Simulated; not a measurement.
# O6NbLaBa2, a composed functional: a self-consistent calculation at fixed positions

Program: an electronic-structure code (development build), plane waves with its own PAW datasets. The cell is strained, with displaced atoms. It was generated, and needn't be a real material.

## Input

Lengths are in Å, energies in eV and positions fractional. Keys for the starting density, mixing and convergence are left out.

```yaml
crystal:
  lattice:
    - [2.988372, 2.999517, 4.219552]
    - [2.9924, -3.083962, 4.276485]
    - [3.096555, 3.079898, -4.31676]
  atoms:
    - { symbol: O, position: [0.296146, 0.575763, 0.303878] }
    - { symbol: O, position: [0.734717, 0.434332, 0.722118] }
    - { symbol: Nb, position: [0.514164, 0.488927, 0.02067] }
    - { symbol: La, position: [0.99905, 0.4907, 0.495664] }
    - { symbol: Ba, position: [0.728266, 0.00981, 0.250493] }
    - { symbol: Ba, position: [0.261686, 0.002375, 0.753712] }
    - { symbol: O, position: [0.247232, 0.97673, 0.205742] }
    - { symbol: O, position: [0.186163, 0.556652, 0.814499] }
    - { symbol: O, position: [0.752582, 0.01113, 0.777403] }
    - { symbol: O, position: [0.779428, 0.489548, 0.198064] }
kpoints:
  mp_grid: { grid: [4, 4, 4], shift: [0.5, 0.5, 0.5] }
magnetization:
  spin_polarized: false
scf:
  occupations: { method: fermi_dirac }
  lower_state_search: "off"
hamiltonian:
  pseudopotentials: { kind: paw }
  xc: { exchange: rpw86, correlation: none }
basis:
  ecutwfc: 420
```

## Result

- Free energy: -26008.5793 eV per cell, -2600.8579 eV per atom (its zero depends on the PAW datasets)
- Energy extrapolated to zero smearing: -26008.5793 eV per cell
- Valence electrons: 80
- k-points at the start of the run: 32
- Spin: not polarised

Electrons near each atom are the smooth valence density's integral over a sphere (radii in Å: O 0.95, Nb 1.40, La 1.40, Ba 1.40). The spheres may overlap, only waves up to 11 Å⁻¹ are summed, and the values aren't ionic charges.

| Atom | Electrons |
|---|---|
| O 1 | 5.81 |
| O 2 | 5.72 |
| Nb 3 | 11.90 |
| La 4 | 8.58 |
| Ba 5 | 7.36 |
| Ba 6 | 7.36 |
| O 7 | 5.72 |
| O 8 | 5.68 |
| O 9 | 5.73 |
| O 10 | 5.79 |

Long-wave Fourier components of the smooth valence density, as its integral over the cell times exp(-iG·r), in electrons:

| h k l | d, Å | Re | Im |
|---|---|---|---|
| 0 0 1 | 5.002 | 6.09 | -1.12 |
| 0 1 -1 | 4.998 | -4.22 | -1.45 |
| 1 1 0 | 4.912 | 8.39 | -1.41 |
| 1 0 0 | 4.910 | -2.34 | 1.36 |
| 0 1 0 | 4.306 | -13.5 | 0.81 |
| 1 0 1 | 4.300 | -13.2 | 3.80 |
| 1 1 -1 | 4.267 | 14.5 | 1.48 |
| 0 1 -2 | 3.070 | -9.29 | -0.83 |
| 1 1 1 | 3.044 | 5.92 | -2.08 |
| 1 -1 1 | 3.041 | 8.55 | -5.09 |
| 1 0 -1 | 3.032 | -6.78 | -2.20 |
| 1 2 -1 | 3.031 | -11.1 | -0.38 |
| 2 1 0 | 2.989 | -11.9 | -0.85 |
| 1 0 2 | 2.611 | 3.58 | 0.53 |

This state isn't known to be the ground state.
